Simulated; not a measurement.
# Ce2Lu2RhPdTe6, PBE: a self-consistent calculation at fixed positions

Program: an electronic-structure code (development build), plane waves with its own PAW datasets. The cell is a crystal's, with a point defect. It was generated, and needn't be a real material.

## Input

Lengths are in Å, energies in eV and positions fractional. Keys for the starting density, mixing and convergence are left out.

```yaml
crystal:
  lattice:
    - [4.101963, 0.061514, 0.032367]
    - [1.948635, -6.982094, -0.170386]
    - [-0.083806, -0.290345, -10.589217]
  atoms:
    - { symbol: Ce, position: [0.727394, 0.491673, 0.753911] }
    - { symbol: Ce, position: [0.204491, 0.542786, 0.241327] }
    - { symbol: Lu, position: [0.038855, 0.002374, 0.997999] }
    - { symbol: Lu, position: [0.017638, 0.007001, 0.494994] }
    - { symbol: Rh, position: [0.48367, 0.061723, 0.734645] }
    - { symbol: Pd, position: [0.559711, 0.946769, 0.256219] }
    - { symbol: Te, position: [0.146784, 0.81264, 0.75474] }
    - { symbol: Te, position: [0.962913, 0.13946, 0.235853] }
    - { symbol: Te, position: [0.359057, 0.295317, 0.935133] }
    - { symbol: Te, position: [0.671308, 0.675452, 0.427] }
    - { symbol: Te, position: [0.650124, 0.717956, 0.066277] }
    - { symbol: Te, position: [0.337333, 0.275817, 0.549419] }
kpoints:
  mp_grid: { grid: [5, 3, 2], shift: [0.5, 0.5, 0.5] }
magnetization:
  spin_polarized: false
scf:
  occupations: { method: fermi_dirac }
  lower_state_search: "off"
hamiltonian:
  pseudopotentials: { kind: paw }
  xc: pbe
basis:
  ecutwfc: 420
```

## Result

- Free energy: -97882.3404 eV per cell, -8156.8617 eV per atom (its zero depends on the PAW datasets)
- Energy extrapolated to zero smearing: -97882.0997 eV per cell
- Valence electrons: 205
- k-points at the start of the run: 15
- Spin: not polarised

Electrons near each atom are the smooth valence density's integral over a sphere (radii in Å: Ce 1.40, Lu 1.40, Rh 1.40, Pd 1.40, Te 1.40). The spheres may overlap, only waves up to 11 Å⁻¹ are summed, and the values aren't ionic charges.

| Atom | Electrons |
|---|---|
| Ce 1 | 9.37 |
| Ce 2 | 9.40 |
| Lu 3 | 23.01 |
| Lu 4 | 22.94 |
| Rh 5 | 16.42 |
| Pd 6 | 17.71 |
| Te 7 | 14.36 |
| Te 8 | 14.50 |
| Te 9 | 14.30 |
| Te 10 | 14.30 |
| Te 11 | 14.37 |
| Te 12 | 14.40 |

Long-wave Fourier components of the smooth valence density, as its integral over the cell times exp(-iG·r), in electrons:

| h k l | d, Å | Re | Im |
|---|---|---|---|
| 0 0 1 | 10.577 | 0.17 | -3.63 |
| 0 1 0 | 7.003 | 55.6 | 1.41 |
| 0 1 1 | 5.989 | 10.8 | -1.14 |
| 0 1 -1 | 5.700 | -10.8 | 6.42 |
| 0 0 2 | 5.288 | 7.06 | 0.91 |
| 0 1 2 | 4.333 | 6.09 | -11.8 |
| 0 1 -2 | 4.115 | 9.05 | -3.37 |
| 1 0 0 | 3.966 | 6.37 | -8.79 |
| 1 1 0 | 3.905 | 4.06 | -8.67 |
| 1 0 -1 | 3.750 | -19.6 | 4.44 |
| 1 0 1 | 3.678 | 20.2 | -8.73 |
| 1 1 1 | 3.664 | -9.90 | 4.62 |
| 1 1 -1 | 3.662 | 16.9 | -5.55 |
| 0 0 3 | 3.526 | -1.48 | -2.18 |

This state isn't known to be the ground state.
